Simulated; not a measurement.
# Sn4O4, a composed functional: a self-consistent calculation at fixed positions

Program: an electronic-structure code (development build), plane waves with its own PAW datasets. The cell is strained, with displaced atoms. It was generated, and needn't be a real material.

## Input

Lengths are in Å, energies in eV and positions fractional. Keys for the starting density, mixing and convergence are left out.

```yaml
crystal:
  lattice:
    - [2.50734, 2.900501, 0.062215]
    - [2.527779, -2.918368, -0.143302]
    - [0.180337, -0.399538, -10.795275]
  atoms:
    - { symbol: Sn, position: [0.950899, 0.995516, 0.994768] }
    - { symbol: Sn, position: [0.987676, 0.9932, 0.509483] }
    - { symbol: Sn, position: [0.472825, 0.56795, 0.751109] }
    - { symbol: Sn, position: [0.544397, 0.449634, 0.241094] }
    - { symbol: O, position: [0.358951, 0.931714, 0.633608] }
    - { symbol: O, position: [0.547047, 0.046609, 0.124966] }
    - { symbol: O, position: [0.061118, 0.598539, 0.613294] }
    - { symbol: O, position: [0.929132, 0.458814, 0.12783] }
kpoints:
  mp_grid: { grid: [3, 3, 1], shift: [0, 0, 0] }
magnetization:
  spin_polarized: false
scf:
  occupations: { method: methfessel_paxton, width: 0.0338 }
hamiltonian:
  pseudopotentials: { kind: paw }
  xc:
    exchange: pbe
    correlation: pbe
    exx: { coeff: 0.18, omega: 0.265 }
basis:
  ecutwfc: 420
```

## Result

The hybrid ran on the mesh above. Its free energy and density were then corrected to a 5×5×2 mesh, by adding the change that a PBE run showed between the two meshes.

- Free energy: -26368.2762 eV per cell, -3296.0345 eV per atom (its zero depends on the PAW datasets)
- Valence electrons: 80
- k-points at the start of the run: 5
- Spin: not polarised

Electrons near each atom are the smooth valence density's integral over a sphere (radii in Å: Sn 1.40, O 0.95). The spheres may overlap, only waves up to 11 Å⁻¹ are summed, and the values aren't ionic charges.

| Atom | Electrons |
|---|---|
| Sn 1 | 12.00 |
| Sn 2 | 12.62 |
| Sn 3 | 12.37 |
| Sn 4 | 12.35 |
| O 5 | 5.84 |
| O 6 | 5.67 |
| O 7 | 5.81 |
| O 8 | 5.70 |

Long-wave Fourier components of the smooth valence density, as its integral over the cell times exp(-iG·r), in electrons:

| h k l | d, Å | Re | Im |
|---|---|---|---|
| 0 0 1 | 10.770 | 0.76 | 1.00 |
| 0 0 2 | 5.385 | -0.06 | -23.5 |
| 0 1 0 | 3.813 | 1.69 | 3.72 |
| 1 0 0 | 3.793 | 1.19 | 2.63 |
| 0 1 1 | 3.679 | -12.5 | -3.50 |
| 1 0 -1 | 3.604 | -13.0 | 7.11 |
| 0 0 3 | 3.590 | -2.31 | 2.55 |
| 1 0 1 | 3.553 | 7.83 | 9.84 |
| 0 1 -1 | 3.516 | 11.3 | -7.44 |
| 0 1 2 | 3.223 | 33.9 | -0.17 |
| 1 0 -2 | 3.135 | 35.2 | 3.19 |
| 1 0 2 | 3.069 | 31.2 | 1.63 |
| 0 1 -2 | 3.012 | 28.8 | -0.02 |
| 1 -1 0 | 2.904 | 11.6 | -1.30 |

This state isn't known to be the ground state.
